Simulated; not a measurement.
# Te6Rb2, a composed functional: a self-consistent calculation at fixed positions

Program: an electronic-structure code (development build), plane waves with its own PAW datasets. The cell is a known structure type with other elements put in, then strained and with its atoms displaced. It was generated, and needn't be a real material.

## Input

Lengths are in Å, energies in eV and positions fractional. Keys for the starting density, mixing and convergence are left out.

```yaml
crystal:
  lattice:
    - [4.573636, -0.008239, -0.089313]
    - [2.311284, -13.538517, -0.057924]
    - [0.089552, -0.00448, -4.609555]
  atoms:
    - { symbol: Te, position: [0.998842, 0.869322, 0.253318] }
    - { symbol: Te, position: [0.859427, 0.138326, 0.753299] }
    - { symbol: Rb, position: [0.083159, 0.671837, 0.738226] }
    - { symbol: Rb, position: [0.737997, 0.342957, 0.272602] }
    - { symbol: Te, position: [0.3842, 0.147072, 0.253022] }
    - { symbol: Te, position: [0.463814, 0.852507, 0.796245] }
    - { symbol: Te, position: [0.183225, 0.40852, 0.729778] }
    - { symbol: Te, position: [0.644402, 0.594007, 0.286969] }
kpoints:
  mp_grid: { grid: [4, 2, 4], shift: [0.5, 0.5, 0.5] }
magnetization:
  spin_polarized: false
scf:
  occupations: { method: fermi_dirac }
  lower_state_search: "off"
hamiltonian:
  pseudopotentials: { kind: paw }
  xc: { exchange: rpbe, correlation: lyp }
basis:
  ecutwfc: 420
```

## Result

- Free energy: -48455.4275 eV per cell, -6056.9284 eV per atom (its zero depends on the PAW datasets)
- Energy extrapolated to zero smearing: -48455.2387 eV per cell
- Valence electrons: 114
- k-points at the start of the run: 16
- Spin: not polarised

Electrons near each atom are the smooth valence density's integral over a sphere (radii in Å: Te 1.40, Rb 1.40). The spheres may overlap, only waves up to 11 Å⁻¹ are summed, and the values aren't ionic charges.

| Atom | Electrons |
|---|---|
| Te 1 | 13.97 |
| Te 2 | 13.94 |
| Rb 3 | 7.56 |
| Rb 4 | 7.56 |
| Te 5 | 13.96 |
| Te 6 | 13.99 |
| Te 7 | 14.03 |
| Te 8 | 14.03 |

Long-wave Fourier components of the smooth valence density, as its integral over the cell times exp(-iG·r), in electrons:

| h k l | d, Å | Re | Im |
|---|---|---|---|
| 0 1 0 | 13.534 | 4.50 | 0.14 |
| 0 2 0 | 6.767 | -6.97 | 0.60 |
| 0 0 1 | 4.607 | -2.47 | -0.25 |
| 0 3 0 | 4.511 | -26.4 | -0.48 |
| 1 1 0 | 4.510 | -0.34 | -2.08 |
| 1 0 0 | 4.505 | 1.20 | 0.14 |
| 0 1 1 | 4.364 | 8.31 | 1.58 |
| 0 1 -1 | 4.359 | 4.11 | 2.77 |
| 1 2 0 | 4.083 | 14.7 | 8.17 |
| 1 -1 0 | 4.072 | 1.56 | 0.31 |
| 0 2 1 | 3.812 | -11.7 | 2.07 |
| 0 2 -1 | 3.805 | 7.94 | 5.04 |
| 1 3 0 | 3.499 | -8.42 | -4.28 |
| 1 -2 0 | 3.486 | -13.3 | -7.84 |

This state isn't known to be the ground state.
